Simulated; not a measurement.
# Nb4Cr2, r2SCAN +U: a self-consistent calculation at fixed positions

Program: an electronic-structure code (development build), plane waves with its own PAW datasets. The cell is a known structure type with other elements put in, then strained and with its atoms displaced. It was generated, and needn't be a real material.

## Input

Lengths are in Å, energies in eV and positions fractional. Keys for the starting density, mixing and convergence are left out.

```yaml
crystal:
  lattice:
    - [-0.057554, 0.014594, 5.054834]
    - [3.242875, -3.225898, 2.481419]
    - [3.102514, 3.027983, -2.554807]
  atoms:
    - { symbol: Nb, position: [0.662027, 0.48047, 0.79817] }
    - { symbol: Nb, position: [0.169193, 0.164554, 0.476704] }
    - { symbol: Nb, position: [0.308457, 0.465902, 0.158189] }
    - { symbol: Nb, position: [0.81814, 0.880241, 0.520642] }
    - { symbol: Cr, position: [0.288373, 0.976963, 0.013202] }
    - { symbol: Cr, position: [0.706769, 0.055895, 0.016585] }
kpoints:
  mp_grid: { grid: [5, 4, 4], shift: [0.0, 0.5, 0.5] }
magnetization:
  spin_polarized: false
scf:
  occupations: { method: fermi_dirac }
  lower_state_search: "off"
hamiltonian:
  pseudopotentials: { kind: paw }
  xc: r2scan
  hubbard:
    projectors: all-electron-ortho-atomic
    sites:
      - { species: Cr, l: d, u_eff: 3.53 }
      - { species: Nb, l: d, u_eff: 2.67 }
basis:
  ecutwfc: 500
```

## Result

- Free energy: -24995.8827 eV per cell, -4165.9805 eV per atom (its zero depends on the PAW datasets)
- Energy extrapolated to zero smearing: -24995.7828 eV per cell
- Valence electrons: 80
- k-points at the start of the run: 40
- Spin: not polarised

Electrons near each atom are the smooth valence density's integral over a sphere (radii in Å: Nb 1.40, Cr 1.40). The spheres may overlap, only waves up to 11 Å⁻¹ are summed, and the values aren't ionic charges.

| Atom | Electrons |
|---|---|
| Nb 1 | 11.37 |
| Nb 2 | 11.48 |
| Nb 3 | 11.50 |
| Nb 4 | 11.48 |
| Cr 5 | 14.05 |
| Cr 6 | 14.13 |

Eigenvalues of the Hubbard occupation matrices (for one spin):

- Nb 1 4d: 0.33 0.35 0.39 0.49 0.56
- Nb 2 4d: 0.33 0.36 0.43 0.49 0.54
- Nb 3 4d: 0.35 0.37 0.40 0.48 0.54
- Nb 4 4d: 0.36 0.38 0.40 0.44 0.57
- Cr 5 3d: 0.28 0.38 0.55 0.69 0.71
- Cr 6 3d: 0.32 0.40 0.49 0.68 0.74

Long-wave Fourier components of the smooth valence density, as its integral over the cell times exp(-iG·r), in electrons:

| h k l | d, Å | Re | Im |
|---|---|---|---|
| 0 1 0 | 4.599 | 15.5 | -7.37 |
| 0 0 1 | 4.319 | 12.2 | -1.22 |
| 1 0 -1 | 3.995 | -0.56 | -1.31 |
| 1 0 0 | 3.941 | -5.50 | -0.48 |
| 1 1 -1 | 3.923 | -2.53 | -2.46 |
| 1 1 0 | 3.908 | -0.56 | 2.60 |
| 0 1 1 | 3.167 | 1.68 | -4.40 |
| 0 1 -1 | 3.130 | 6.15 | 0.69 |
| 1 -1 -1 | 2.541 | -24.4 | -2.13 |
| 2 1 -1 | 2.527 | 5.12 | 1.21 |
| 1 -1 0 | 2.517 | 7.71 | 0.52 |
| 1 2 0 | 2.491 | -9.69 | 0.11 |
| 1 2 -1 | 2.486 | 20.9 | -0.89 |
| 1 0 -2 | 2.439 | 7.50 | -2.69 |

This state isn't known to be the ground state.
